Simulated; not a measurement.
# Se3, PBE with spin-orbit coupling: a self-consistent calculation at fixed positions

Program: an electronic-structure code (development build), plane waves with its own PAW datasets. The cell is a known structure type with other elements put in, then strained and with its atoms displaced. It was generated, and needn't be a real material.

## Input

Lengths are in Å, energies in eV and positions fractional. Keys for the starting density, mixing and convergence are left out.

```yaml
crystal:
  lattice:
    - [-0.001475, 4.459508, -0.025912]
    - [4.050142, -2.231071, 0.025917]
    - [-0.136873, 0.021663, -3.718394]
  atoms:
    - { symbol: Se, position: [0.31087, 0.645044, 0.315819] }
    - { symbol: Se, position: [0.684173, 0.359543, 0.672693] }
    - { symbol: Se, position: [0.003571, 0.007791, 0.990884] }
kpoints:
  mp_grid: { grid: [5, 5, 5], shift: [0.5, 0.0, 0.5] }
magnetization:
  noncollinear: true
  spin_orbit: true
scf:
  occupations: { method: fermi_dirac }
hamiltonian:
  pseudopotentials: { kind: paw_fr }
  xc: pbe
basis:
  ecutwfc: 420
```

## Result

- Free energy: -16406.7051 eV per cell, -5468.9017 eV per atom (its zero depends on the PAW datasets)
- Energy extrapolated to zero smearing: -16406.6752 eV per cell
- Valence electrons: 48
- k-points at the start of the run: 63
- Spin: spinor wavefunctions, with every site's spin moment under 0.01 μB

Electrons near each atom are the smooth valence density's integral over a sphere (radii in Å: Se 1.40). The spheres may overlap, only waves up to 11 Å⁻¹ are summed, and the values aren't ionic charges.

| Atom | Electrons |
|---|---|
| Se 1 | 14.68 |
| Se 2 | 14.68 |
| Se 3 | 14.67 |

Long-wave Fourier components of the smooth valence density, as its integral over the cell times exp(-iG·r), in electrons:

| h k l | d, Å | Re | Im |
|---|---|---|---|
| 0 1 0 | 4.046 | -3.13 | -0.39 |
| 1 -1 0 | 3.906 | 0.54 | -0.03 |
| 1 0 0 | 3.905 | 2.78 | -0.43 |
| 0 0 1 | 3.718 | 1.56 | 0.31 |
| 0 1 -1 | 2.794 | 1.33 | -0.64 |
| 1 -1 1 | 2.733 | 30.2 | 2.18 |
| 1 0 -1 | 2.705 | 30.0 | -1.21 |
| 0 1 1 | 2.685 | 29.4 | 0.51 |
| 1 0 1 | 2.680 | -3.21 | -0.33 |
| 1 -1 -1 | 2.654 | -1.65 | -0.24 |
| 1 -2 0 | 2.308 | 26.4 | 1.45 |
| 1 1 0 | 2.308 | 26.0 | -0.61 |
| 2 -1 0 | 2.230 | 25.8 | 0.82 |
| 0 2 0 | 2.023 | 4.39 | -0.68 |

This state isn't known to be the ground state.
